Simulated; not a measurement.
# Sb2Tm, r2SCAN: a self-consistent calculation at fixed positions

Program: an electronic-structure code (development build), plane waves with its own PAW datasets. The cell is a crystal's, with a point defect. It was generated, and needn't be a real material.

## Input

Lengths are in Å, energies in eV and positions fractional. Keys for the starting density, mixing and convergence are left out.

```yaml
crystal:
  lattice:
    - [-3.090281, 0.00768, 3.085279]
    - [3.061056, 0.002695, 3.056054]
    - [-0.004985, 6.123325, 0.010375]
  atoms:
    - { symbol: Sb, position: [0.977585, 0.002649, 0.017606] }
    - { symbol: Sb, position: [0.501244, 0.507177, 0.483275] }
    - { symbol: Tm, position: [0.534497, 0.489074, 0.995721] }
kpoints:
  mp_grid: { grid: [4, 4, 3], shift: [0.0, 0.0, 0.0] }
magnetization:
  spin_polarized: false
scf:
  occupations: { method: fermi_dirac }
  lower_state_search: standard
hamiltonian:
  pseudopotentials: { kind: paw }
  xc: r2scan
basis:
  ecutwfc: 500
```

## Result

- Free energy: -25920.3201 eV per cell, -8640.1067 eV per atom (its zero depends on the PAW datasets)
- Energy extrapolated to zero smearing: -25920.1458 eV per cell
- Valence electrons: 53
- k-points at the start of the run: 26
- Spin: not polarised

Electrons near each atom are the smooth valence density's integral over a sphere (radii in Å: Sb 1.40, Tm 1.40). The spheres may overlap, only waves up to 11 Å⁻¹ are summed, and the values aren't ionic charges.

| Atom | Electrons |
|---|---|
| Sb 1 | 13.11 |
| Sb 2 | 12.90 |
| Tm 3 | 20.85 |

Long-wave Fourier components of the smooth valence density, as its integral over the cell times exp(-iG·r), in electrons:

| h k l | d, Å | Re | Im |
|---|---|---|---|
| 0 0 1 | 6.123 | 20.5 | -2.24 |
| 1 0 0 | 4.367 | -18.3 | 5.73 |
| 0 1 0 | 4.325 | -18.5 | -0.96 |
| 1 0 1 | 3.561 | 3.19 | 4.57 |
| 1 0 -1 | 3.549 | 3.04 | 5.52 |
| 0 1 1 | 3.535 | 2.87 | -2.28 |
| 0 1 -1 | 3.531 | 2.75 | -1.29 |
| 1 -1 0 | 3.076 | 33.2 | -2.74 |
| 1 1 0 | 3.071 | 33.7 | -1.72 |
| 0 0 2 | 3.062 | 33.4 | 0.67 |
| 1 -1 1 | 2.750 | 14.4 | -4.59 |
| 1 1 1 | 2.748 | 14.8 | -2.12 |
| 1 -1 -1 | 2.747 | 13.9 | -1.87 |
| 1 1 -1 | 2.741 | 14.5 | 0.58 |

This state isn't known to be the ground state.
